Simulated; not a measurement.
# N2Cl2Sr4, a composed functional: a self-consistent calculation at fixed positions

Program: an electronic-structure code (development build), plane waves with its own PAW datasets. The cell is a slab in vacuum. It was generated, and needn't be a real material.

## Input

Lengths are in Å, energies in eV and positions fractional. Keys for the starting density, mixing and convergence are left out.

```yaml
crystal:
  lattice:
    - [7.301361, 0.0, 0.0]
    - [-0.998787, 3.640483, 0.0]
    - [0.0, 0.0, 22.72093746]
  atoms:
    - { symbol: "N", position: [0.416174, 0.940037, 0.47581598] }
    - { symbol: "N", position: [0.361692, 0.358273, 0.62589572] }
    - { symbol: Cl, position: [0.971135, 0.21394, 0.4076091] }
    - { symbol: Cl, position: [0.888876, 0.599178, 0.56805537] }
    - { symbol: Sr, position: [0.65073, 0.507049, 0.43868556] }
    - { symbol: Sr, position: [0.597994, 0.993779, 0.56880096] }
    - { symbol: Sr, position: [0.300254, 0.818727, 0.37410428] }
    - { symbol: Sr, position: [0.218282, 0.27314, 0.52051053] }
kpoints:
  mp_grid: { grid: [3, 5, 1], shift: [0.5, 0.0, 0.0] }
magnetization:
  spin_polarized: false
scf:
  occupations: { method: fermi_dirac }
  lower_state_search: "off"
hamiltonian:
  pseudopotentials: { kind: paw }
  xc: { exchange: r2scan, correlation: pbe }
efield:
  axis: 3
  dipole_correction: true
  amplitude: 0.041
basis:
  ecutwfc: 500
```

## Result

- Free energy: -17161.4979 eV per cell, -2145.1872 eV per atom (its zero depends on the PAW datasets)
- Energy extrapolated to zero smearing: -17161.3837 eV per cell
- Valence electrons: 64
- k-points at the start of the run: 8
- Spin: not polarised

Electrons near each atom are the smooth valence density's integral over a sphere (radii in Å: N 1.02, Cl 1.28, Sr 1.40). The spheres may overlap, only waves up to 11 Å⁻¹ are summed, and the values aren't ionic charges.

| Atom | Electrons |
|---|---|
| N 1 | 4.81 |
| N 2 | 4.36 |
| Cl 3 | 6.29 |
| Cl 4 | 6.30 |
| Sr 5 | 8.10 |
| Sr 6 | 8.14 |
| Sr 7 | 8.08 |
| Sr 8 | 8.15 |

Long-wave Fourier components of the smooth valence density, as the integral over the cell of the density times exp(-iG·r), in electrons:

| h k l | d, Å | Re | Im |
|---|---|---|---|
| 0 0 1 | 22.721 | -55.1 | -3.33 |
| 0 0 2 | 11.361 | 33.1 | 3.89 |
| 0 0 3 | 7.574 | -9.09 | -1.32 |
| 1 0 0 | 7.041 | -9.32 | -5.71 |
| 1 0 1 | 6.726 | 5.28 | 1.84 |
| 1 0 -1 | 6.726 | 10.4 | 5.39 |
| 1 0 2 | 5.985 | -1.13 | 3.18 |
| 1 0 -2 | 5.985 | -7.86 | -1.75 |
| 0 0 4 | 5.680 | -7.40 | -2.47 |
| 1 0 3 | 5.157 | -0.38 | -4.44 |
| 1 0 -3 | 5.157 | 3.53 | -1.78 |
| 0 0 5 | 4.544 | 12.9 | 5.15 |
| 1 0 4 | 4.421 | -1.25 | -0.87 |
| 1 0 -4 | 4.421 | 0.15 | 2.11 |

This state isn't known to be the ground state.
